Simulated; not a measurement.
# In2Br6, r2SCAN: a self-consistent calculation at fixed positions

Program: an electronic-structure code (development build), plane waves with its own PAW datasets. The cell is a known structure type with other elements put in, then strained and with its atoms displaced. It was generated, and needn't be a real material.

## Input

Lengths are in Å, energies in eV and positions fractional. Keys for the starting density, mixing and convergence are left out.

```yaml
crystal:
  lattice:
    - [3.538348, 5.75083, -0.038288]
    - [3.306197, -5.616538, -0.000489]
    - [2.277945, 0.064205, -6.290423]
  atoms:
    - { symbol: In, position: [0.150083, 0.83913, 0.503271] }
    - { symbol: In, position: [0.834934, 0.170129, 0.493358] }
    - { symbol: Br, position: [0.550444, 0.921033, 0.270564] }
    - { symbol: Br, position: [0.069181, 0.418434, 0.736607] }
    - { symbol: Br, position: [0.416998, 0.059494, 0.737735] }
    - { symbol: Br, position: [0.933115, 0.582739, 0.263684] }
    - { symbol: Br, position: [0.76795, 0.774838, 0.748733] }
    - { symbol: Br, position: [0.200238, 0.199071, 0.26634] }
kpoints:
  mp_grid: { grid: [3, 3, 3], shift: [0.0, 0.0, 0.0] }
magnetization:
  spin_polarized: false
scf:
  occupations: { method: fermi_dirac }
  lower_state_search: "off"
hamiltonian:
  pseudopotentials: { kind: paw }
  xc: r2scan
basis:
  ecutwfc: 500
```

## Result

- Free energy: -27988.3641 eV per cell, -3498.5455 eV per atom (its zero depends on the PAW datasets)
- Energy extrapolated to zero smearing: -27988.3641 eV per cell
- Valence electrons: 68
- k-points at the start of the run: 14
- Spin: not polarised

Electrons near each atom are the smooth valence density's integral over a sphere (radii in Å: In 1.40, Br 1.40). The spheres may overlap, only waves up to 11 Å⁻¹ are summed, and the values aren't ionic charges.

| Atom | Electrons |
|---|---|
| In 1 | 11.49 |
| In 2 | 11.40 |
| Br 3 | 6.14 |
| Br 4 | 6.12 |
| Br 5 | 6.13 |
| Br 6 | 6.16 |
| Br 7 | 6.15 |
| Br 8 | 6.23 |

Long-wave Fourier components of the smooth valence density, as the integral over the cell of the density times exp(-iG·r), in electrons:

| h k l | d, Å | Re | Im |
|---|---|---|---|
| 0 0 1 | 6.277 | -24.8 | -0.12 |
| 1 -1 0 | 5.680 | -12.1 | -0.78 |
| 1 0 0 | 5.676 | 13.9 | -0.30 |
| 0 1 0 | 5.506 | 13.6 | 0.56 |
| 1 0 1 | 5.057 | -12.1 | -0.74 |
| 0 1 1 | 4.915 | -11.6 | -0.08 |
| 1 -1 1 | 4.225 | 8.57 | 0.95 |
| 1 -1 -1 | 4.199 | 8.97 | 0.04 |
| 1 0 -1 | 3.683 | -8.76 | 0.46 |
| 0 1 -1 | 3.643 | -8.09 | 0.93 |
| 1 1 1 | 3.368 | -17.2 | -0.76 |
| 2 -1 0 | 3.313 | -14.0 | -1.50 |
| 1 -2 0 | 3.212 | -15.0 | -1.73 |
| 1 1 0 | 3.210 | -2.64 | -1.75 |

This state isn't known to be the ground state.
